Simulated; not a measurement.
# Cu2Ge2Ca, r2SCAN: a self-consistent calculation at fixed positions

Program: an electronic-structure code (development build), plane waves with its own PAW datasets. The cell is a known structure type with other elements put in, then strained and with its atoms displaced. It was generated, and needn't be a real material.

## Input

Lengths are in Å, energies in eV and positions fractional. Keys for the starting density, mixing and convergence are left out.

```yaml
crystal:
  lattice:
    - [0.122688, 4.198354, 0.137895]
    - [4.103537, 0.122688, -0.144156]
    - [2.295056, 1.986481, -5.094966]
  atoms:
    - { symbol: Cu, position: [0.758344, 0.248398, 0.484402] }
    - { symbol: Cu, position: [0.255342, 0.742883, 0.491078] }
    - { symbol: Ge, position: [0.391408, 0.380605, 0.223767] }
    - { symbol: Ge, position: [0.612394, 0.627026, 0.771838] }
    - { symbol: Ca, position: [0.995562, 0.007893, 0.987095] }
kpoints:
  mp_grid: { grid: [5, 5, 4], shift: [0.5, 0.0, 0.5] }
magnetization:
  spin_polarized: false
scf:
  occupations: { method: methfessel_paxton, width: 0.0125 }
  lower_state_search: "off"
hamiltonian:
  pseudopotentials: { kind: paw }
  xc: r2scan
basis:
  ecutwfc: 500
```

## Result

- Free energy: -23691.5825 eV per cell, -4738.3165 eV per atom (its zero depends on the PAW datasets)
- Energy extrapolated to zero smearing: -23691.5825 eV per cell
- Valence electrons: 76
- k-points at the start of the run: 50
- Spin: not polarised

Electrons near each atom are the smooth valence density's integral over a sphere (radii in Å: Cu 1.40, Ge 1.40, Ca 1.40). The spheres may overlap, only waves up to 11 Å⁻¹ are summed, and the values aren't ionic charges.

| Atom | Electrons |
|---|---|
| Cu 1 | 18.62 |
| Cu 2 | 18.61 |
| Ge 3 | 13.28 |
| Ge 4 | 13.25 |
| Ca 5 | 8.49 |

Long-wave Fourier components of the smooth valence density, as the integral over the cell of the density times exp(-iG·r), in electrons:

| h k l | d, Å | Re | Im |
|---|---|---|---|
| 0 0 1 | 5.073 | -22.8 | -1.96 |
| 1 0 0 | 3.968 | -9.97 | 0.39 |
| 0 1 1 | 3.894 | -11.0 | 0.38 |
| 1 0 1 | 3.777 | -9.37 | 0.71 |
| 0 1 0 | 3.700 | -9.46 | 0.03 |
| 1 1 1 | 3.021 | -4.19 | -1.90 |
| 1 -1 0 | 2.837 | -4.40 | 2.64 |
| 1 0 -1 | 2.726 | 13.8 | -0.42 |
| 0 1 2 | 2.706 | 14.4 | 0.73 |
| 1 1 2 | 2.600 | 35.2 | 4.41 |
| 1 1 0 | 2.591 | 33.8 | -0.59 |
| 1 -1 -1 | 2.588 | 35.7 | -4.00 |
| 1 0 2 | 2.545 | 13.3 | 0.95 |
| 0 0 2 | 2.537 | 14.4 | 4.41 |

This state isn't known to be the ground state.
